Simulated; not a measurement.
# IrKO3, a composed functional: a self-consistent calculation at fixed positions

Program: an electronic-structure code (development build), plane waves with its own PAW datasets. The cell is a known structure type with other elements put in, at an estimated volume. It was generated, and needn't be a real material.

## Input

Lengths are in Å, energies in eV and positions fractional. Keys for the starting density, mixing and convergence are left out.

```yaml
crystal:
  lattice:
    - [4.101285, 0.0, 0.0]
    - [0.0, 4.101285, 0.0]
    - [0.0, 0.0, 4.101285]
  atoms:
    - { symbol: Ir, position: [0.0, 0.0, 0.0], spin: 1.0 }
    - { symbol: K, position: [0.5, 0.5, 0.5] }
    - { symbol: O, position: [0.5, 0.0, 0.0] }
    - { symbol: O, position: [0.0, 0.5, 0.0] }
    - { symbol: O, position: [0.0, 0.0, 0.5] }
kpoints:
  mp_grid: { grid: [5, 5, 5], shift: [0, 0, 0] }
magnetization:
  spin_polarized: true
scf:
  occupations: { method: cold, width: 0.0121 }
hamiltonian:
  pseudopotentials: { kind: paw }
  xc: { preset: r2scan0, exx: 0.116 }
basis:
  ecutwfc: 500
```

## Result

- Free energy: -15190.9263 eV per cell, -3038.1853 eV per atom (its zero depends on the PAW datasets)
- Energy extrapolated to zero smearing: -15190.9263 eV per cell
- Valence electrons: 44
- k-points at the start of the run: 10
- Spin: collinear
- Total spin moment of the cell: about 2.2 μB

Electrons near each atom are the smooth valence density's integral over a sphere (radii in Å: Ir 1.40, K 1.40, O 0.95). The spheres may overlap, only waves up to 11 Å⁻¹ are summed, and the values aren't ionic charges. The spin moments are the program's own, from other spheres that don't overlap.

| Atom | Electrons | Spin moment, μB |
|---|---|---|
| Ir 1 | 15.88 | 0.96 |
| K 2 | 7.87 | 0.00 |
| O 3 | 5.63 | 0.33 |
| O 4 | 5.63 | 0.31 |
| O 5 | 5.63 | 0.33 |

Long-wave Fourier components of the smooth valence density, as the integral over the cell of the density times exp(-iG·r), in electrons:

| h k l | d, Å | Re | Im |
|---|---|---|---|
| 0 0 1 | 4.101 | 11.0 | 0.00 |
| 0 1 0 | 4.101 | 10.9 | 0.00 |
| 1 0 0 | 4.101 | 11.0 | 0.00 |
| 0 1 1 | 2.900 | 9.82 | 0.00 |
| 0 1 -1 | 2.900 | 9.82 | 0.00 |
| 1 0 1 | 2.900 | 9.82 | 0.00 |
| 1 0 -1 | 2.900 | 9.82 | 0.00 |
| 1 1 0 | 2.900 | 9.82 | 0.00 |
| 1 -1 0 | 2.900 | 9.82 | 0.00 |
| 1 1 1 | 2.368 | -7.43 | 0.00 |
| 1 1 -1 | 2.368 | -7.43 | 0.00 |
| 1 -1 1 | 2.368 | -7.43 | 0.00 |
| 1 -1 -1 | 2.368 | -7.43 | 0.00 |
| 0 0 2 | 2.051 | 18.3 | 0.00 |

This state isn't known to be the ground state.
